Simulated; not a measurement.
# Cu2O4, r2SCAN: a self-consistent calculation at fixed positions

Program: an electronic-structure code (development build), plane waves with its own PAW datasets. The cell is a known structure type with other elements put in, then strained and with its atoms displaced. It was generated, and needn't be a real material.

## Input

Lengths are in Å, energies in eV and positions fractional. Keys for the starting density, mixing and convergence are left out.

```yaml
crystal:
  lattice:
    - [4.239936, 0.193014, 0.052708]
    - [0.193014, 4.161417, -0.051853]
    - [0.036018, -0.035434, 2.846274]
  atoms:
    - { symbol: Cu, position: [0.960618, 0.979845, 0.006351] }
    - { symbol: Cu, position: [0.460966, 0.51598, 0.529] }
    - { symbol: O, position: [0.337252, 0.287482, 0.001275] }
    - { symbol: O, position: [0.183595, 0.830834, 0.516726] }
    - { symbol: O, position: [0.699905, 0.732941, 0.054601] }
    - { symbol: O, position: [0.825852, 0.15649, 0.483077] }
kpoints:
  mp_grid: { grid: [4, 4, 6], shift: [0.0, 0.0, 0.0] }
magnetization:
  spin_polarized: false
scf:
  occupations: { method: fermi_dirac }
  lower_state_search: "off"
hamiltonian:
  pseudopotentials: { kind: paw }
  xc: r2scan
basis:
  ecutwfc: 500
```

## Result

- Free energy: -15524.3606 eV per cell, -2587.3934 eV per atom (its zero depends on the PAW datasets)
- Energy extrapolated to zero smearing: -15524.3144 eV per cell
- Valence electrons: 62
- k-points at the start of the run: 52
- Spin: not polarised

Electrons near each atom are the smooth valence density's integral over a sphere (radii in Å: Cu 1.40, O 0.95). The spheres may overlap, only waves up to 11 Å⁻¹ are summed, and the values aren't ionic charges.

| Atom | Electrons |
|---|---|
| Cu 1 | 22.23 |
| Cu 2 | 20.31 |
| O 3 | 5.64 |
| O 4 | 5.87 |
| O 5 | 5.83 |
| O 6 | 5.89 |

Long-wave Fourier components of the smooth valence density, as its integral over the cell times exp(-iG·r), in electrons:

| h k l | d, Å | Re | Im |
|---|---|---|---|
| 1 0 0 | 4.225 | 0.10 | 0.40 |
| 0 1 0 | 4.147 | 3.47 | 3.95 |
| 1 1 0 | 3.106 | 29.4 | 8.81 |
| 0 0 1 | 2.845 | -0.03 | 0.51 |
| 1 -1 0 | 2.832 | 30.4 | 6.30 |
| 1 0 1 | 2.390 | 20.8 | 4.06 |
| 0 1 -1 | 2.376 | 19.6 | 2.75 |
| 1 0 -1 | 2.331 | 15.6 | 8.68 |
| 0 1 1 | 2.317 | 20.0 | -2.55 |
| 2 0 0 | 2.113 | 12.6 | 12.3 |
| 1 1 -1 | 2.098 | -11.4 | 0.91 |
| 1 1 1 | 2.098 | -12.4 | 6.25 |
| 0 2 0 | 2.074 | 13.9 | 1.11 |
| 1 -1 1 | 2.044 | 10.0 | -2.61 |

This state isn't known to be the ground state.
